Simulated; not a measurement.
# Cs2YCl6Na, ωPBEh: a self-consistent calculation at fixed positions

Program: an electronic-structure code (development build), plane waves with its own PAW datasets. The cell is strained, with displaced atoms. It was generated, and needn't be a real material.

## Input

Lengths are in Å, energies in eV and positions fractional. Keys for the starting density, mixing and convergence are left out.

```yaml
crystal:
  lattice:
    - [0.007802, 5.189032, 5.209163]
    - [5.331784, 0.0423, 5.174665]
    - [5.325169, 5.147919, 0.048915]
  atoms:
    - { symbol: Cs, position: [0.243756, 0.278523, 0.227699] }
    - { symbol: Cs, position: [0.765186, 0.758915, 0.715054] }
    - { symbol: "Y", position: [0.972327, 0.012735, 0.997862] }
    - { symbol: Cl, position: [0.730715, 0.266513, 0.255472] }
    - { symbol: Cl, position: [0.238567, 0.76392, 0.248903] }
    - { symbol: Cl, position: [0.206602, 0.75343, 0.771968] }
    - { symbol: Cl, position: [0.77469, 0.241178, 0.750432] }
    - { symbol: Cl, position: [0.25574, 0.273621, 0.70465] }
    - { symbol: Cl, position: [0.757182, 0.760669, 0.243339] }
    - { symbol: Na, position: [0.513818, 0.492068, 0.503901] }
kpoints:
  mp_grid: { grid: [2, 2, 2], shift: [0, 0, 0] }
magnetization:
  spin_polarized: false
scf:
  occupations: { method: cold, width: 0.0666 }
hamiltonian:
  pseudopotentials: { kind: paw }
  xc: wpbeh
basis:
  ecutwfc: 420
```

## Result

The hybrid ran on the mesh above. Its free energy and density were then corrected to a 3×3×3 mesh, by adding the change that a PBE run showed between the two meshes.

- Free energy: -23187.0296 eV per cell, -2318.7030 eV per atom (its zero depends on the PAW datasets)
- Valence electrons: 80
- k-points at the start of the run: 8
- Spin: not polarised

Electrons near each atom are the smooth valence density's integral over a sphere (radii in Å: Cs 1.40, Y 1.40, Cl 1.28, Na 1.40). The spheres may overlap, only waves up to 11 Å⁻¹ are summed, and the values aren't ionic charges.

| Atom | Electrons |
|---|---|
| Cs 1 | 6.68 |
| Cs 2 | 6.68 |
| Y 3 | 9.01 |
| Cl 4 | 6.27 |
| Cl 5 | 6.27 |
| Cl 6 | 6.29 |
| Cl 7 | 6.39 |
| Cl 8 | 6.27 |
| Cl 9 | 6.34 |
| Na 10 | 8.43 |

Long-wave Fourier components of the smooth valence density, as its integral over the cell times exp(-iG·r), in electrons:

| h k l | d, Å | Re | Im |
|---|---|---|---|
| 1 1 1 | 6.056 | 1.79 | 1.22 |
| 1 0 0 | 6.045 | 3.67 | 2.14 |
| 0 1 0 | 5.989 | -0.40 | -0.90 |
| 0 0 1 | 5.979 | -0.74 | -0.10 |
| 0 1 1 | 5.325 | 15.4 | 1.12 |
| 1 1 0 | 5.167 | 15.2 | 4.77 |
| 1 0 1 | 5.147 | 15.1 | 1.93 |
| 1 2 1 | 3.713 | 12.9 | -0.23 |
| 1 0 -1 | 3.703 | 13.2 | -2.23 |
| 1 1 2 | 3.701 | 12.3 | 4.42 |
| 1 -1 0 | 3.700 | 13.0 | -0.13 |
| 2 1 1 | 3.676 | 12.3 | 4.09 |
| 0 1 -1 | 3.617 | 12.7 | 0.29 |
| 1 2 2 | 3.199 | -0.59 | 0.47 |

This state isn't known to be the ground state.
